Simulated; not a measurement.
# IrF6Sr, PBE: a self-consistent calculation at fixed positions

Program: an electronic-structure code (development build), plane waves with its own PAW datasets. The cell is a known structure type with other elements put in, then strained and with its atoms displaced. It was generated, and needn't be a real material.

## Input

Lengths are in Å, energies in eV and positions fractional. Keys for the starting density, mixing and convergence are left out.

```yaml
crystal:
  lattice:
    - [3.552456, 2.100533, 2.358159]
    - [-3.710063, 2.255585, 2.461888]
    - [0.055476, -4.418232, 2.464666]
  atoms:
    - { symbol: Ir, position: [0.018796, 0.999523, 0.997597] }
    - { symbol: F, position: [0.247804, 0.370225, 0.957339] }
    - { symbol: F, position: [0.914527, 0.241003, 0.339194] }
    - { symbol: F, position: [0.326992, 0.955523, 0.241204] }
    - { symbol: F, position: [0.784915, 0.693185, 0.055607] }
    - { symbol: F, position: [0.076956, 0.772732, 0.681888] }
    - { symbol: F, position: [0.660687, 0.067306, 0.772294] }
    - { symbol: Sr, position: [0.501166, 0.518587, 0.499137] }
kpoints:
  mp_grid: { grid: [4, 4, 4], shift: [0.5, 0.0, 0.5] }
magnetization:
  spin_polarized: false
scf:
  occupations: { method: cold, width: 0.2865 }
  lower_state_search: "off"
hamiltonian:
  pseudopotentials: { kind: paw }
  xc: pbe
basis:
  ecutwfc: 420
```

## Result

- Free energy: -20331.4587 eV per cell, -2541.4323 eV per atom (its zero depends on the PAW datasets)
- Energy extrapolated to zero smearing: -20331.4417 eV per cell
- Valence electrons: 69
- k-points at the start of the run: 32
- Spin: not polarised

Electrons near each atom are the smooth valence density's integral over a sphere (radii in Å: Ir 1.40, F 0.96, Sr 1.40). The spheres may overlap, only waves up to 11 Å⁻¹ are summed, and the values aren't ionic charges.

| Atom | Electrons |
|---|---|
| Ir 1 | 16.55 |
| F 2 | 6.66 |
| F 3 | 6.67 |
| F 4 | 6.76 |
| F 5 | 6.74 |
| F 6 | 6.75 |
| F 7 | 6.68 |
| Sr 8 | 7.85 |

Long-wave Fourier components of the smooth valence density, as its integral over the cell times exp(-iG·r), in electrons:

| h k l | d, Å | Re | Im |
|---|---|---|---|
| 0 0 1 | 4.930 | 13.9 | 0.03 |
| 0 1 0 | 4.879 | 13.1 | 1.15 |
| 1 0 0 | 4.665 | 12.5 | -1.56 |
| 0 1 -1 | 3.831 | 15.3 | 0.88 |
| 1 0 -1 | 3.690 | 14.3 | -1.60 |
| 1 -1 0 | 3.628 | 12.2 | -1.11 |
| 0 1 1 | 3.192 | 6.93 | 0.89 |
| 1 1 0 | 3.163 | 9.76 | 1.22 |
| 1 0 1 | 3.150 | 9.51 | -1.74 |
| 1 1 -1 | 2.983 | 12.6 | 1.80 |
| 1 -1 1 | 2.939 | 14.0 | -1.69 |
| 1 -1 -1 | 2.905 | 14.2 | -0.37 |
| 0 0 2 | 2.465 | 4.61 | 1.14 |
| 0 2 0 | 2.439 | 5.18 | 0.69 |

This state isn't known to be the ground state.
